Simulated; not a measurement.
# NbBrBi2Re4, PBE: a self-consistent calculation at fixed positions

Program: an electronic-structure code (development build), plane waves with its own PAW datasets. The cell is a known structure type with other elements put in, at an estimated volume. It was generated, and needn't be a real material.

## Input

Lengths are in Å, energies in eV and positions fractional. Keys for the starting density, mixing and convergence are left out.

```yaml
crystal:
  lattice:
    - [4.03973468, 0.0, 0.0]
    - [0.0, 4.03973468, 0.0]
    - [0.0, 0.0, 9.53923339]
  atoms:
    - { symbol: Nb, position: [0.0, 0.0, 0.0] }
    - { symbol: Br, position: [0.0, 0.0, 0.5] }
    - { symbol: Bi, position: [0.5, 0.5, 0.7277] }
    - { symbol: Bi, position: [0.5, 0.5, 0.2723] }
    - { symbol: Re, position: [0.5, 0.0, 0.85] }
    - { symbol: Re, position: [0.0, 0.5, 0.85] }
    - { symbol: Re, position: [0.5, 0.0, 0.15] }
    - { symbol: Re, position: [0.0, 0.5, 0.15] }
kpoints:
  mp_grid: { grid: [5, 5, 2], shift: [0.0, 0.0, 0.5] }
magnetization:
  spin_polarized: false
scf:
  occupations: { method: fermi_dirac }
hamiltonian:
  pseudopotentials: { kind: paw }
  xc: pbe
basis:
  ecutwfc: 420
```

## Result

- Free energy: -75581.3084 eV per cell, -9447.6635 eV per atom (its zero depends on the PAW datasets)
- Energy extrapolated to zero smearing: -75581.2222 eV per cell
- Valence electrons: 110
- k-points at the start of the run: 6
- Spin: not polarised

Electrons near each atom are the smooth valence density's integral over a sphere (radii in Å: Nb 1.40, Br 1.40, Bi 1.40, Re 1.40). The spheres may overlap, only waves up to 11 Å⁻¹ are summed, and the values aren't ionic charges.

| Atom | Electrons |
|---|---|
| Nb 1 | 12.66 |
| Br 2 | 6.03 |
| Bi 3 | 13.98 |
| Bi 4 | 13.98 |
| Re 5 | 14.49 |
| Re 6 | 14.49 |
| Re 7 | 14.49 |
| Re 8 | 14.49 |

Long-wave Fourier components of the smooth valence density, as its integral over the cell times exp(-iG·r), in electrons:

| h k l | d, Å | Re | Im |
|---|---|---|---|
| 0 0 1 | 9.539 | 34.8 | 0.00 |
| 0 0 2 | 4.770 | -21.1 | 0.00 |
| 0 1 0 | 4.040 | -7.00 | 0.00 |
| 1 0 0 | 4.040 | -7.00 | 0.00 |
| 0 1 1 | 3.720 | 7.01 | 0.00 |
| 0 1 -1 | 3.720 | 7.01 | 0.00 |
| 1 0 1 | 3.720 | 7.01 | 0.00 |
| 1 0 -1 | 3.720 | 7.01 | 0.00 |
| 0 0 3 | 3.180 | -22.7 | 0.00 |
| 0 1 2 | 3.083 | 25.7 | 0.00 |
| 0 1 -2 | 3.083 | 25.7 | 0.00 |
| 1 0 2 | 3.083 | 25.7 | 0.00 |
| 1 0 -2 | 3.083 | 25.7 | 0.00 |
| 1 1 0 | 2.857 | -7.29 | 0.00 |

This state isn't known to be the ground state.
